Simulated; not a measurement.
# W4Zr2, r2SCAN: a self-consistent calculation at fixed positions

Program: an electronic-structure code (development build), plane waves with its own PAW datasets. The cell matches entry 4031775 of the Crystallography Open Database, at 0.985 times its volume per atom.

## Input

Lengths are in Å, energies in eV and positions fractional. Keys for the starting density, mixing and convergence are left out.

```yaml
crystal:
  lattice:
    - [0.0, 3.795408, 3.795408]
    - [3.795408, 0.0, 3.795408]
    - [3.795408, 3.795408, 0.0]
  atoms:
    - { symbol: W, position: [0.625, 0.625, 0.625] }
    - { symbol: W, position: [0.125, 0.625, 0.625] }
    - { symbol: W, position: [0.625, 0.625, 0.125] }
    - { symbol: W, position: [0.625, 0.125, 0.625] }
    - { symbol: Zr, position: [0.0, 0.0, 0.0] }
    - { symbol: Zr, position: [0.25, 0.25, 0.25] }
kpoints:
  mp_grid: { grid: [4, 4, 4], shift: [0.0, 0.0, 0.0] }
magnetization:
  spin_polarized: false
scf:
  occupations: { method: fermi_dirac }
  lower_state_search: "off"
hamiltonian:
  pseudopotentials: { kind: paw }
  xc: r2scan
basis:
  ecutwfc: 500
```

## Result

- Free energy: -49980.1874 eV per cell, -8330.0312 eV per atom (its zero depends on the PAW datasets)
- Energy extrapolated to zero smearing: -49980.1647 eV per cell
- Valence electrons: 80
- k-points at the start of the run: 8
- Spin: not polarised

Electrons near each atom are the smooth valence density's integral over a sphere (radii in Å: W 1.40, Zr 1.40). The spheres may overlap, only waves up to 11 Å⁻¹ are summed, and the values aren't ionic charges.

| Atom | Electrons |
|---|---|
| W 1 | 12.70 |
| W 2 | 12.70 |
| W 3 | 12.70 |
| W 4 | 12.70 |
| Zr 5 | 9.97 |
| Zr 6 | 9.97 |

Long-wave Fourier components of the smooth valence density, as its integral over the cell times exp(-iG·r), in electrons:

| h k l | d, Å | Re | Im |
|---|---|---|---|
| 0 1 0 | 4.383 | -6.06 | 6.06 |
| 1 0 0 | 4.383 | -6.06 | 6.06 |
| 1 1 1 | 4.383 | -6.06 | -6.06 |
| 0 0 1 | 4.383 | -6.06 | 6.06 |
| 1 -1 0 | 2.684 | 10.2 | 0.00 |
| 0 1 -1 | 2.684 | 10.2 | 0.00 |
| 1 0 -1 | 2.684 | 10.2 | 0.00 |
| 1 2 1 | 2.684 | 10.2 | 0.00 |
| 2 1 1 | 2.684 | 10.2 | 0.00 |
| 1 1 2 | 2.684 | 10.2 | 0.00 |
| 0 2 1 | 2.289 | 11.0 | 11.0 |
| 1 2 0 | 2.289 | 11.0 | 11.0 |
| 1 -1 1 | 2.289 | 11.0 | -11.0 |
| 1 -1 -1 | 2.289 | 11.0 | 11.0 |

This state isn't known to be the ground state.
